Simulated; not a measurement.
# Sc2Fe2O6, PBE: a self-consistent calculation at fixed positions

Program: an electronic-structure code (development build), plane waves with its own PAW datasets. The cell is strained, with displaced atoms. It was generated, and needn't be a real material.

## Input

Lengths are in Å, energies in eV and positions fractional. Keys for the starting density, mixing and convergence are left out.

```yaml
crystal:
  lattice:
    - [2.689945, 4.554422, 0.006368]
    - [-2.653058, 4.533126, -0.003193]
    - [-0.003748, -3.027541, 4.77966]
  atoms:
    - { symbol: Sc, position: [0.203363, 0.212821, 0.623423] }
    - { symbol: Sc, position: [0.721759, 0.7096, 0.134795] }
    - { symbol: Fe, position: [0.997635, 0.01132, 0.012858] }
    - { symbol: Fe, position: [0.51002, 0.49721, 0.490437] }
    - { symbol: O, position: [0.121114, 0.406119, 0.324775] }
    - { symbol: O, position: [0.804299, 0.138679, 0.311205] }
    - { symbol: O, position: [0.398351, 0.797003, 0.313438] }
    - { symbol: O, position: [0.284273, 0.904343, 0.805572] }
    - { symbol: O, position: [0.878857, 0.630739, 0.829372] }
    - { symbol: O, position: [0.626903, 0.290417, 0.798351] }
kpoints:
  mp_grid: { grid: [4, 4, 4], shift: [0.0, 0.5, 0.5] }
magnetization:
  spin_polarized: false
scf:
  occupations: { method: fermi_dirac }
  lower_state_search: "off"
hamiltonian:
  pseudopotentials: { kind: paw }
  xc: pbe
basis:
  ecutwfc: 420
```

## Result

- Free energy: -16643.4155 eV per cell, -1664.3416 eV per atom (its zero depends on the PAW datasets)
- Energy extrapolated to zero smearing: -16643.2194 eV per cell
- Valence electrons: 90
- k-points at the start of the run: 32
- Spin: not polarised

Electrons near each atom are the smooth valence density's integral over a sphere (radii in Å: Sc 1.40, Fe 1.40, O 0.95). The spheres may overlap, only waves up to 11 Å⁻¹ are summed, and the values aren't ionic charges.

| Atom | Electrons |
|---|---|
| Sc 1 | 9.88 |
| Sc 2 | 9.85 |
| Fe 3 | 15.74 |
| Fe 4 | 15.82 |
| O 5 | 5.66 |
| O 6 | 5.68 |
| O 7 | 5.65 |
| O 8 | 5.61 |
| O 9 | 5.65 |
| O 10 | 5.62 |

Long-wave Fourier components of the smooth valence density, as the integral over the cell of the density times exp(-iG·r), in electrons:

| h k l | d, Å | Re | Im |
|---|---|---|---|
| 0 0 1 | 4.781 | -0.95 | -2.11 |
| 1 0 0 | 4.404 | 1.29 | 1.68 |
| 0 1 0 | 4.368 | -0.19 | -1.40 |
| 1 1 -1 | 4.331 | -0.52 | 1.82 |
| 1 0 -1 | 3.879 | 15.3 | 11.5 |
| 0 1 -1 | 3.870 | 14.8 | 10.1 |
| 1 1 0 | 3.839 | 14.8 | -12.2 |
| 1 0 1 | 2.838 | 25.1 | 9.10 |
| 0 1 1 | 2.822 | 25.1 | 10.4 |
| 1 1 -2 | 2.814 | 21.7 | -8.45 |
| 1 -1 0 | 2.671 | 21.0 | -0.48 |
| 2 1 -1 | 2.644 | 19.7 | -2.03 |
| 1 2 -1 | 2.626 | 21.7 | -1.44 |
| 0 1 -2 | 2.435 | -0.14 | 2.53 |

This state isn't known to be the ground state. Spin polarisation was switched off, and a magnetic state may lie much lower.
